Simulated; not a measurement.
# Sr4Sb2Se8, r2SCAN: a self-consistent calculation at fixed positions

Program: an electronic-structure code (development build), plane waves with its own PAW datasets. The cell is a known structure type with other elements put in, then strained and with its atoms displaced. It was generated, and needn't be a real material.

## Input

Lengths are in Å, energies in eV and positions fractional. Keys for the starting density, mixing and convergence are left out.

```yaml
crystal:
  lattice:
    - [-10.521037, -0.007151, -0.03914]
    - [0.010512, -5.470589, 3.699929]
    - [0.017903, 5.415383, 3.621342]
  atoms:
    - { symbol: Sr, position: [0.979437, 0.184549, 0.167147] }
    - { symbol: Sr, position: [0.505527, 0.176489, 0.17105] }
    - { symbol: Sr, position: [0.746192, 0.489334, 0.885761] }
    - { symbol: Sr, position: [0.258334, 0.885421, 0.463073] }
    - { symbol: Sb, position: [0.734367, 0.90945, 0.483569] }
    - { symbol: Sb, position: [0.257411, 0.432686, 0.934641] }
    - { symbol: Se, position: [0.939107, 0.094466, 0.62047] }
    - { symbol: Se, position: [0.059534, 0.6753, 0.111411] }
    - { symbol: Se, position: [0.553446, 0.123216, 0.580577] }
    - { symbol: Se, position: [0.441524, 0.648674, 0.089898] }
    - { symbol: Se, position: [0.752479, 0.535156, 0.418372] }
    - { symbol: Se, position: [0.270827, 0.381238, 0.522357] }
    - { symbol: Se, position: [0.761772, 0.942162, 0.058762] }
    - { symbol: Se, position: [0.235676, 0.081356, 0.956968] }
kpoints:
  mp_grid: { grid: [2, 3, 3], shift: [0.0, 0.0, 0.0] }
magnetization:
  spin_polarized: false
scf:
  occupations: { method: fermi_dirac }
  lower_state_search: "off"
hamiltonian:
  pseudopotentials: { kind: paw }
  xc: r2scan
basis:
  ecutwfc: 500
```

## Result

- Free energy: -71059.3175 eV per cell, -5075.6655 eV per atom (its zero depends on the PAW datasets)
- Energy extrapolated to zero smearing: -71059.2039 eV per cell
- Valence electrons: 198
- k-points at the start of the run: 10
- Spin: not polarised

Electrons near each atom are the smooth valence density's integral over a sphere (radii in Å: Sr 1.40, Sb 1.40, Se 1.40). The spheres may overlap, only waves up to 11 Å⁻¹ are summed, and the values aren't ionic charges.

| Atom | Electrons |
|---|---|
| Sr 1 | 8.03 |
| Sr 2 | 8.01 |
| Sr 3 | 8.02 |
| Sr 4 | 8.00 |
| Sb 5 | 13.34 |
| Sb 6 | 13.29 |
| Se 7 | 15.11 |
| Se 8 | 15.05 |
| Se 9 | 15.27 |
| Se 10 | 15.19 |
| Se 11 | 15.20 |
| Se 12 | 15.05 |
| Se 13 | 15.18 |
| Se 14 | 15.23 |

Long-wave Fourier components of the smooth valence density, as its integral over the cell times exp(-iG·r), in electrons:

| h k l | d, Å | Re | Im |
|---|---|---|---|
| 1 0 0 | 10.521 | -2.26 | 1.27 |
| 0 1 0 | 6.117 | 12.4 | -10.1 |
| 0 0 1 | 6.033 | 5.45 | -13.1 |
| 0 1 -1 | 5.442 | -34.6 | 7.51 |
| 1 -1 0 | 5.301 | 20.1 | 16.1 |
| 1 1 0 | 5.275 | -9.21 | 22.9 |
| 2 0 0 | 5.260 | -37.6 | 5.02 |
| 1 0 -1 | 5.250 | -0.55 | -25.5 |
| 1 0 1 | 5.218 | 12.4 | -24.0 |
| 1 1 -1 | 4.837 | 4.68 | -1.83 |
| 1 -1 1 | 4.831 | 0.68 | 11.7 |
| 2 -1 0 | 3.999 | 8.16 | 0.61 |
| 2 0 -1 | 3.979 | 8.43 | 10.0 |
| 2 1 0 | 3.977 | 13.7 | -8.46 |

This state isn't known to be the ground state.
